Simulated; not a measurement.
# Ge5Cu10Se20Cd5, LDA: a self-consistent calculation at fixed positions

Program: an electronic-structure code (development build), plane waves with its own PAW datasets. The cell is a slab in vacuum. It was generated, and needn't be a real material.

## Input

Lengths are in Å, energies in eV and positions fractional. Keys for the starting density, mixing and convergence are left out.

```yaml
crystal:
  lattice:
    - [5.557934, 0.0, 0.0]
    - [0.000135, 5.560253, 0.0]
    - [0.0, 0.0, 42.30387924]
  atoms:
    - { symbol: Ge, position: [0.926064, 0.915931, 0.29521431] }
    - { symbol: Ge, position: [0.433763, 0.434769, 0.42208836] }
    - { symbol: Ge, position: [0.92557, 0.927222, 0.54779334] }
    - { symbol: Ge, position: [0.447617, 0.439679, 0.67454484] }
    - { symbol: Ge, position: [0.945839, 0.932173, 0.7990728] }
    - { symbol: Cu, position: [0.426824, 0.938474, 0.23338013] }
    - { symbol: Cu, position: [0.928408, 0.425483, 0.35851203] }
    - { symbol: Cu, position: [0.440086, 0.945421, 0.48295271] }
    - { symbol: Cu, position: [0.945055, 0.411398, 0.61068285] }
    - { symbol: Cu, position: [0.426825, 0.927018, 0.73830279] }
    - { symbol: Cu, position: [0.953416, 0.426521, 0.23324524] }
    - { symbol: Cu, position: [0.435255, 0.947245, 0.35833746] }
    - { symbol: Cu, position: [0.923974, 0.422911, 0.48679057] }
    - { symbol: Cu, position: [0.430119, 0.939772, 0.61410368] }
    - { symbol: Cu, position: [0.933392, 0.424866, 0.73699705] }
    - { symbol: Se, position: [0.714181, 0.71824, 0.2626882] }
    - { symbol: Se, position: [0.205947, 0.193122, 0.3855798] }
    - { symbol: Se, position: [0.722388, 0.69863, 0.51342544] }
    - { symbol: Se, position: [0.230286, 0.217444, 0.63951482] }
    - { symbol: Se, position: [0.720915, 0.713046, 0.76911055] }
    - { symbol: Se, position: [0.671632, 0.20377, 0.20337468] }
    - { symbol: Se, position: [0.155272, 0.710925, 0.3308703] }
    - { symbol: Se, position: [0.662749, 0.195733, 0.45815697] }
    - { symbol: Se, position: [0.154904, 0.705533, 0.58324038] }
    - { symbol: Se, position: [0.654094, 0.203653, 0.7071309] }
    - { symbol: Se, position: [0.167579, 0.158325, 0.2611885] }
    - { symbol: Se, position: [0.647757, 0.664592, 0.38676739] }
    - { symbol: Se, position: [0.181391, 0.164921, 0.51171855] }
    - { symbol: Se, position: [0.654521, 0.637734, 0.64110533] }
    - { symbol: Se, position: [0.150309, 0.171826, 0.76527975] }
    - { symbol: Se, position: [0.212762, 0.651333, 0.2009272] }
    - { symbol: Se, position: [0.707576, 0.16197, 0.33153331] }
    - { symbol: Se, position: [0.177689, 0.659683, 0.45481461] }
    - { symbol: Se, position: [0.702848, 0.173775, 0.58181386] }
    - { symbol: Se, position: [0.215773, 0.662371, 0.70875227] }
    - { symbol: Cd, position: [0.415393, 0.431481, 0.29579708] }
    - { symbol: Cd, position: [0.920668, 0.92599, 0.42130192] }
    - { symbol: Cd, position: [0.426498, 0.416786, 0.5475068] }
    - { symbol: Cd, position: [0.944253, 0.930885, 0.6713453] }
    - { symbol: Cd, position: [0.421861, 0.443687, 0.79883299] }
kpoints:
  mp_grid: { grid: [3, 3, 1], shift: [0.0, 0.0, 0.0] }
magnetization:
  spin_polarized: false
scf:
  occupations: { method: fermi_dirac }
  lower_state_search: "off"
hamiltonian:
  pseudopotentials: { kind: paw }
  xc: lda
efield:
  axis: 3
  dipole_correction: true
basis:
  ecutwfc: 420
```

## Result

- Free energy: -234893.7963 eV per cell, -5872.3449 eV per atom (its zero depends on the PAW datasets)
- Energy extrapolated to zero smearing: -234893.6321 eV per cell
- Valence electrons: 680
- k-points at the start of the run: 5
- Spin: not polarised

Electrons near each atom are the smooth valence density's integral over a sphere (radii in Å: Ge 1.40, Cu 1.40, Se 1.40, Cd 1.40). The spheres may overlap, only waves up to 11 Å⁻¹ are summed, and the values aren't ionic charges.

| Atom | Electrons |
|---|---|
| Ge 1 | 13.50 |
| Ge 2 | 13.21 |
| Ge 3 | 13.28 |
| Ge 4 | 13.70 |
| Ge 5 | 13.15 |
| Cu 6 | 18.82 |
| Cu 7 | 18.96 |
| Cu 8 | 19.02 |
| Cu 9 | 18.97 |
| Cu 10 | 18.83 |
| Cu 11 | 18.81 |
| Cu 12 | 19.12 |
| Cu 13 | 19.08 |
| Cu 14 | 18.90 |
| Cu 15 | 18.90 |
| Se 16 | 15.35 |
| Se 17 | 15.29 |
| Se 18 | 15.33 |
| Se 19 | 15.41 |
| Se 20 | 15.36 |
| Se 21 | 14.80 |
| Se 22 | 15.27 |
| Se 23 | 15.38 |
| Se 24 | 15.23 |
| Se 25 | 15.30 |
| Se 26 | 15.32 |
| Se 27 | 15.28 |
| Se 28 | 15.30 |
| Se 29 | 15.39 |
| Se 30 | 15.38 |
| Se 31 | 14.80 |
| Se 32 | 15.32 |
| Se 33 | 15.22 |
| Se 34 | 15.28 |
| Se 35 | 15.29 |
| Cd 36 | 18.82 |
| Cd 37 | 18.90 |
| Cd 38 | 18.89 |
| Cd 39 | 18.78 |
| Cd 40 | 18.71 |

Long-wave Fourier components of the smooth valence density, as its integral over the cell times exp(-iG·r), in electrons:

| h k l | d, Å | Re | Im |
|---|---|---|---|
| 0 0 1 | 42.304 | -315 | 1.17 |
| 0 0 2 | 21.152 | -127 | 1.10 |
| 0 0 3 | 14.101 | 40.1 | -1.76 |
| 0 0 4 | 10.576 | 86.2 | 0.21 |
| 0 0 5 | 8.461 | 34.0 | 1.28 |
| 0 0 6 | 7.051 | -35.1 | 1.70 |
| 0 0 7 | 6.043 | -78.3 | -19.4 |
| 0 1 0 | 5.560 | -3.12 | -10.1 |
| 1 0 0 | 5.558 | -2.04 | -6.92 |
| 0 1 1 | 5.513 | -2.67 | 1.60 |
| 0 1 -1 | 5.513 | -4.37 | 11.8 |
| 1 0 1 | 5.511 | 0.29 | -4.69 |
| 1 0 -1 | 5.511 | -2.14 | -1.44 |
| 0 1 2 | 5.378 | -2.69 | 2.31 |

This state isn't known to be the ground state.
